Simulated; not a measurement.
# B2PrIr3, HSE06: a self-consistent calculation at fixed positions

Program: an electronic-structure code (development build), plane waves with its own PAW datasets. The cell is a known structure type with other elements put in, at an estimated volume. It was generated, and needn't be a real material.

## Input

Lengths are in Å, energies in eV and positions fractional. Keys for the starting density, mixing and convergence are left out.

```yaml
crystal:
  lattice:
    - [2.72700132, 4.718033, 0.0]
    - [2.72700132, -4.718033, 0.0]
    - [0.0206332, 0.0, -3.11148202]
  atoms:
    - { symbol: B, position: [0.332, 0.668, 0.0], spin: 0.0 }
    - { symbol: B, position: [0.668, 0.332, 0.0], spin: 0.0 }
    - { symbol: Pr, position: [0.0, 0.0, 0.0], spin: 2.0 }
    - { symbol: Ir, position: [0.5, 0.0, 0.5], spin: -1.0 }
    - { symbol: Ir, position: [0.0, 0.5, 0.5], spin: 1.0 }
    - { symbol: Ir, position: [0.5, 0.5, 0.5], spin: -1.0 }
kpoints:
  mp_grid: { grid: [4, 4, 6], shift: [0, 0, 0] }
magnetization:
  spin_polarized: true
scf:
  occupations: { method: fermi_dirac }
hamiltonian:
  pseudopotentials: { kind: paw }
  xc: hse06
basis:
  ecutwfc: 420
```

## Result

- Free energy: -43065.3218 eV per cell, -7177.5536 eV per atom (its zero depends on the PAW datasets)
- Energy extrapolated to zero smearing: -43065.3016 eV per cell
- Valence electrons: 70
- k-points at the start of the run: 52
- Spin: collinear
- Total spin moment of the cell: about 1.8 μB

Electrons near each atom are the smooth valence density's integral over a sphere (radii in Å: B 1.15, Pr 1.40, Ir 1.40). The spheres may overlap, only waves up to 11 Å⁻¹ are summed, and the values aren't ionic charges. The spin moments are the program's own, from other spheres that don't overlap.

| Atom | Electrons | Spin moment, μB |
|---|---|---|
| B 1 | 3.19 | 0.00 |
| B 2 | 3.19 | 0.00 |
| Pr 3 | 10.52 | 2.02 |
| Ir 4 | 16.41 | -0.17 |
| Ir 5 | 16.41 | 0.12 |
| Ir 6 | 16.39 | -0.17 |

Long-wave Fourier components of the smooth valence density, as the integral over the cell of the density times exp(-iG·r), in electrons:

| h k l | d, Å | Re | Im |
|---|---|---|---|
| 0 1 0 | 4.722 | -6.75 | 0.00 |
| 1 0 0 | 4.722 | -6.75 | 0.00 |
| 1 -1 0 | 4.718 | -6.83 | 0.00 |
| 0 0 1 | 3.111 | -22.1 | 0.00 |
| 1 1 0 | 2.727 | -2.17 | 0.00 |
| 1 -2 0 | 2.725 | -2.17 | 0.00 |
| 2 -1 0 | 2.725 | -2.16 | 0.00 |
| 0 1 1 | 2.605 | 11.9 | 0.00 |
| 1 0 1 | 2.605 | 11.9 | 0.00 |
| 1 -1 1 | 2.598 | 11.8 | 0.00 |
| 1 -1 -1 | 2.598 | 11.8 | 0.00 |
| 0 1 -1 | 2.591 | 11.8 | 0.00 |
| 1 0 -1 | 2.591 | 11.8 | 0.00 |
| 0 2 0 | 2.361 | 25.0 | 0.00 |

This state isn't known to be the ground state. A hybrid can settle in a wrong state on a partly filled d or f shell, so these values are doubtful.
